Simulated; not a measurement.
# Yb2Tl2, a composed functional: a self-consistent calculation at fixed positions

Program: an electronic-structure code (development build), plane waves with its own PAW datasets. The cell is strained, with displaced atoms. It was generated, and needn't be a real material.

## Input

Lengths are in Å, energies in eV and positions fractional. Keys for the starting density, mixing and convergence are left out.

```yaml
crystal:
  lattice:
    - [7.409316, 0.018873, 0.042975]
    - [0.009436, 3.775816, 0.002919]
    - [0.021488, 0.002919, 3.748501]
  atoms:
    - { symbol: Yb, position: [0.290063, 0.528933, 0.490091] }
    - { symbol: Yb, position: [0.778199, 0.548795, 0.575909] }
    - { symbol: Tl, position: [0.00192, 0.005192, 0.042983] }
    - { symbol: Tl, position: [0.493933, 0.920344, 0.00973] }
kpoints:
  mp_grid: { grid: [2, 3, 3], shift: [0, 0, 0] }
magnetization:
  spin_polarized: false
scf:
  occupations: { method: fermi_dirac }
hamiltonian:
  pseudopotentials: { kind: paw }
  xc:
    exchange: pbe
    correlation: pbe
    exx: { coeff: 0.236, omega: 0.172 }
basis:
  ecutwfc: 420
```

## Result

The hybrid ran on the mesh above. Its free energy and density were then corrected to a 3×5×5 mesh, by adding the change that a PBE run showed between the two meshes.

- Free energy: -50483.3942 eV per cell, -12620.8485 eV per atom (its zero depends on the PAW datasets)
- Valence electrons: 74
- k-points at the start of the run: 10
- Spin: not polarised

Electrons near each atom are the smooth valence density's integral over a sphere (radii in Å: Yb 1.40, Tl 1.40). The spheres may overlap, only waves up to 11 Å⁻¹ are summed, and the values aren't ionic charges.

| Atom | Electrons |
|---|---|
| Yb 1 | 22.21 |
| Yb 2 | 22.17 |
| Tl 3 | 11.42 |
| Tl 4 | 11.49 |

Long-wave Fourier components of the smooth valence density, as its integral over the cell times exp(-iG·r), in electrons:

| h k l | d, Å | Re | Im |
|---|---|---|---|
| 1 0 0 | 7.409 | -1.62 | -0.23 |
| 0 1 0 | 3.776 | -19.8 | 12.8 |
| 0 0 1 | 3.748 | -18.2 | 4.55 |
| 2 0 0 | 3.704 | -16.4 | 15.7 |
| 1 1 0 | 3.371 | 0.31 | -3.96 |
| 1 0 1 | 3.360 | -7.69 | 1.34 |
| 1 -1 0 | 3.357 | 4.31 | 3.75 |
| 1 0 -1 | 3.329 | 10.4 | 1.13 |
| 0 1 1 | 2.662 | 37.1 | -11.9 |
| 0 1 -1 | 2.658 | 40.7 | 3.47 |
| 2 1 0 | 2.651 | 34.8 | -16.1 |
| 2 0 1 | 2.650 | 35.8 | -19.4 |
| 2 -1 0 | 2.638 | 41.0 | -7.93 |
| 2 0 -1 | 2.620 | 39.3 | -4.04 |

This state isn't known to be the ground state.
